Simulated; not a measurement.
# Co2As4, r2SCAN: a self-consistent calculation at fixed positions

Program: an electronic-structure code (development build), plane waves with its own PAW datasets. The cell is a known structure type with other elements put in, at an estimated volume. It was generated, and needn't be a real material.

## Input

Lengths are in Å, energies in eV and positions fractional. Keys for the starting density, mixing and convergence are left out.

```yaml
crystal:
  lattice:
    - [5.334928, 0.0, 0.0]
    - [0.0, 6.102412, 0.0]
    - [0.0, 0.0, 2.970071]
  atoms:
    - { symbol: Co, position: [0.0, 0.0, 0.0] }
    - { symbol: Co, position: [0.5, 0.5, 0.5] }
    - { symbol: As, position: [0.1701, 0.3671, 0.0] }
    - { symbol: As, position: [0.8299, 0.6329, 0.0] }
    - { symbol: As, position: [0.6701, 0.1329, 0.5] }
    - { symbol: As, position: [0.3299, 0.8671, 0.5] }
kpoints:
  mp_grid: { grid: [4, 3, 6], shift: [0.5, 0.5, 0.0] }
magnetization:
  spin_polarized: false
scf:
  occupations: { method: fermi_dirac }
  lower_state_search: "off"
hamiltonian:
  pseudopotentials: { kind: paw }
  xc: r2scan
basis:
  ecutwfc: 500
```

## Result

- Free energy: -29722.5642 eV per cell, -4953.7607 eV per atom (its zero depends on the PAW datasets)
- Energy extrapolated to zero smearing: -29722.5271 eV per cell
- Valence electrons: 94
- k-points at the start of the run: 16
- Spin: not polarised

Electrons near each atom are the smooth valence density's integral over a sphere (radii in Å: Co 1.39, As 1.40). The spheres may overlap, only waves up to 11 Å⁻¹ are summed, and the values aren't ionic charges.

| Atom | Electrons |
|---|---|
| Co 1 | 16.95 |
| Co 2 | 16.95 |
| As 3 | 14.16 |
| As 4 | 14.16 |
| As 5 | 14.16 |
| As 6 | 14.16 |

Long-wave Fourier components of the smooth valence density, as the integral over the cell of the density times exp(-iG·r), in electrons:

| h k l | d, Å | Re | Im |
|---|---|---|---|
| 1 1 0 | 4.016 | 13.4 | 0.00 |
| 1 -1 0 | 4.016 | 13.4 | 0.00 |
| 0 2 0 | 3.051 | 21.5 | 0.00 |
| 0 1 1 | 2.671 | -1.17 | 0.00 |
| 0 1 -1 | 2.671 | -1.17 | 0.00 |
| 2 0 0 | 2.667 | 3.78 | 0.00 |
| 1 2 0 | 2.649 | 32.0 | 0.00 |
| 1 -2 0 | 2.649 | -32.0 | 0.00 |
| 1 0 1 | 2.595 | 40.7 | 0.00 |
| 1 0 -1 | 2.595 | 40.7 | 0.00 |
| 2 1 0 | 2.444 | -21.6 | 0.00 |
| 2 -1 0 | 2.444 | 21.6 | 0.00 |
| 1 1 1 | 2.388 | -21.9 | 0.00 |
| 1 1 -1 | 2.388 | -21.9 | 0.00 |

This state isn't known to be the ground state. Spin polarisation was switched off, and a magnetic state may lie much lower.
